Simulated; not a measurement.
# Cu4SrSn2, a composed functional: a self-consistent calculation at fixed positions

Program: an electronic-structure code (development build), plane waves with its own PAW datasets. The cell is a slab in vacuum. It was generated, and needn't be a real material.

## Input

Lengths are in Å, energies in eV and positions fractional. Keys for the starting density, mixing and convergence are left out.

```yaml
crystal:
  lattice:
    - [4.410606, 0.0, 0.0]
    - [0.4061, 9.562149, 0.0]
    - [0.0, 0.0, 19.42558552]
  atoms:
    - { symbol: Cu, position: [0.068254, 0.289559, 0.53473604] }
    - { symbol: Cu, position: [0.545862, 0.452993, 0.50547981] }
    - { symbol: Cu, position: [0.549154, 0.140628, 0.56243275] }
    - { symbol: Cu, position: [0.050369, 0.605041, 0.47726215] }
    - { symbol: Sr, position: [0.07739, 0.96793, 0.43962786] }
    - { symbol: Sn, position: [0.565814, 0.704862, 0.43756725] }
    - { symbol: Sn, position: [0.571853, 0.227494, 0.44860459] }
kpoints:
  mp_grid: { grid: [4, 2, 1], shift: [0.0, 0.5, 0.0] }
magnetization:
  spin_polarized: false
scf:
  occupations: { method: methfessel_paxton, width: 0.1516 }
  lower_state_search: "off"
hamiltonian:
  pseudopotentials: { kind: paw }
  xc: { exchange: pbe, correlation: pbe }
efield:
  axis: 3
  dipole_correction: true
  amplitude: -0.279
basis:
  ecutwfc: 420
```

## Result

- Free energy: -42089.4155 eV per cell, -6012.7736 eV per atom (its zero depends on the PAW datasets)
- Energy extrapolated to zero smearing: -42089.4106 eV per cell
- Valence electrons: 114
- k-points at the start of the run: 4
- Spin: not polarised

Electrons near each atom are the smooth valence density's integral over a sphere (radii in Å: Cu 1.40, Sr 1.40, Sn 1.40). The spheres may overlap, only waves up to 11 Å⁻¹ are summed, and the values aren't ionic charges.

| Atom | Electrons |
|---|---|
| Cu 1 | 18.24 |
| Cu 2 | 18.41 |
| Cu 3 | 18.34 |
| Cu 4 | 18.41 |
| Sr 5 | 7.99 |
| Sn 6 | 12.30 |
| Sn 7 | 12.35 |

Long-wave Fourier components of the smooth valence density, as its integral over the cell times exp(-iG·r), in electrons:

| h k l | d, Å | Re | Im |
|---|---|---|---|
| 0 0 1 | 19.426 | -108 | -3.88 |
| 0 0 2 | 9.713 | 92.4 | 6.42 |
| 0 1 0 | 9.562 | -18.2 | -24.7 |
| 0 1 1 | 8.579 | 31.6 | 26.2 |
| 0 1 -1 | 8.579 | 6.84 | 20.9 |
| 0 1 2 | 6.814 | -44.5 | -25.3 |
| 0 1 -2 | 6.814 | 0.94 | -15.5 |
| 0 0 3 | 6.475 | -70.0 | -6.94 |
| 0 1 3 | 5.362 | 54.8 | 22.1 |
| 0 1 -3 | 5.362 | -4.48 | 8.90 |
| 0 0 4 | 4.856 | 45.7 | 5.68 |
| 0 2 0 | 4.781 | -13.6 | -21.8 |
| 0 2 1 | 4.643 | 11.8 | 20.0 |
| 0 2 -1 | 4.643 | 12.3 | 20.0 |

This state isn't known to be the ground state.
